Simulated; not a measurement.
# LiN6B3Eu4, PBE: a self-consistent calculation at fixed positions

Program: an electronic-structure code (development build), plane waves with its own PAW datasets. The cell is strained, with displaced atoms. It was generated, and needn't be a real material.

## Input

Lengths are in Å, energies in eV and positions fractional. Keys for the starting density, mixing and convergence are left out.

```yaml
crystal:
  lattice:
    - [-3.713022, 3.725559, 3.716445]
    - [3.718359, -3.715967, 3.712191]
    - [3.70185, 3.704795, -3.706854]
  atoms:
    - { symbol: Li, position: [0.001973, 0.992779, 0.00549] }
    - { symbol: "N", position: [0.006173, 0.327556, 0.330981] }
    - { symbol: "N", position: [0.326399, 0.992944, 0.30018] }
    - { symbol: "N", position: [0.027859, 0.700817, 0.698982] }
    - { symbol: "N", position: [0.663408, 0.001508, 0.679784] }
    - { symbol: "N", position: [0.340042, 0.306412, 0.992497] }
    - { symbol: "N", position: [0.675667, 0.66829, 0.004462] }
    - { symbol: B, position: [0.985127, 0.520731, 0.504846] }
    - { symbol: B, position: [0.495289, 0.992748, 0.513775] }
    - { symbol: B, position: [0.498439, 0.511497, 0.009575] }
    - { symbol: Eu, position: [0.495878, 0.505296, 0.49711] }
    - { symbol: Eu, position: [0.499234, 0.002104, 0.005449] }
    - { symbol: Eu, position: [0.99822, 0.016697, 0.512056] }
    - { symbol: Eu, position: [0.979562, 0.479578, 0.978849] }
kpoints:
  mp_grid: { grid: [4, 4, 4], shift: [0.0, 0.0, 0.0] }
magnetization:
  spin_polarized: false
scf:
  occupations: { method: fermi_dirac }
  lower_state_search: "off"
hamiltonian:
  pseudopotentials: { kind: paw }
  xc: pbe
basis:
  ecutwfc: 420
```

## Result

- Free energy: -38028.7082 eV per cell, -2716.3363 eV per atom (its zero depends on the PAW datasets)
- Energy extrapolated to zero smearing: -38027.0278 eV per cell
- Valence electrons: 110
- k-points at the start of the run: 36
- Spin: not polarised

Electrons near each atom are the smooth valence density's integral over a sphere (radii in Å: Li 1.40, N 1.02, B 1.15, Eu 1.40). The spheres may overlap, only waves up to 11 Å⁻¹ are summed, and the values aren't ionic charges.

| Atom | Electrons |
|---|---|
| Li 1 | 2.74 |
| N 2 | 4.94 |
| N 3 | 4.94 |
| N 4 | 5.20 |
| N 5 | 5.27 |
| N 6 | 5.12 |
| N 7 | 5.16 |
| B 8 | 4.42 |
| B 9 | 4.62 |
| B 10 | 4.82 |
| Eu 11 | 14.76 |
| Eu 12 | 14.79 |
| Eu 13 | 14.76 |
| Eu 14 | 14.76 |

Long-wave Fourier components of the smooth valence density, as its integral over the cell times exp(-iG·r), in electrons:

| h k l | d, Å | Re | Im |
|---|---|---|---|
| 1 0 0 | 5.260 | 0.17 | 0.67 |
| 1 -1 0 | 5.258 | 0.39 | 0.54 |
| 0 1 0 | 5.254 | 2.06 | -2.09 |
| 0 1 -1 | 5.247 | 1.61 | -0.31 |
| 1 0 -1 | 5.246 | 0.27 | -1.75 |
| 0 0 1 | 5.242 | 2.26 | 2.34 |
| 1 -1 1 | 3.715 | -27.2 | -4.92 |
| 1 1 -1 | 3.714 | -26.8 | -1.81 |
| 1 -1 -1 | 3.710 | -27.4 | -2.86 |
| 2 -1 0 | 3.038 | -10.5 | -0.30 |
| 2 0 -1 | 3.035 | -10.9 | 0.81 |
| 1 1 0 | 3.035 | -8.90 | -3.26 |
| 1 -2 1 | 3.034 | -9.30 | -0.97 |
| 1 -2 0 | 3.034 | -10.7 | 0.06 |

This state isn't known to be the ground state.
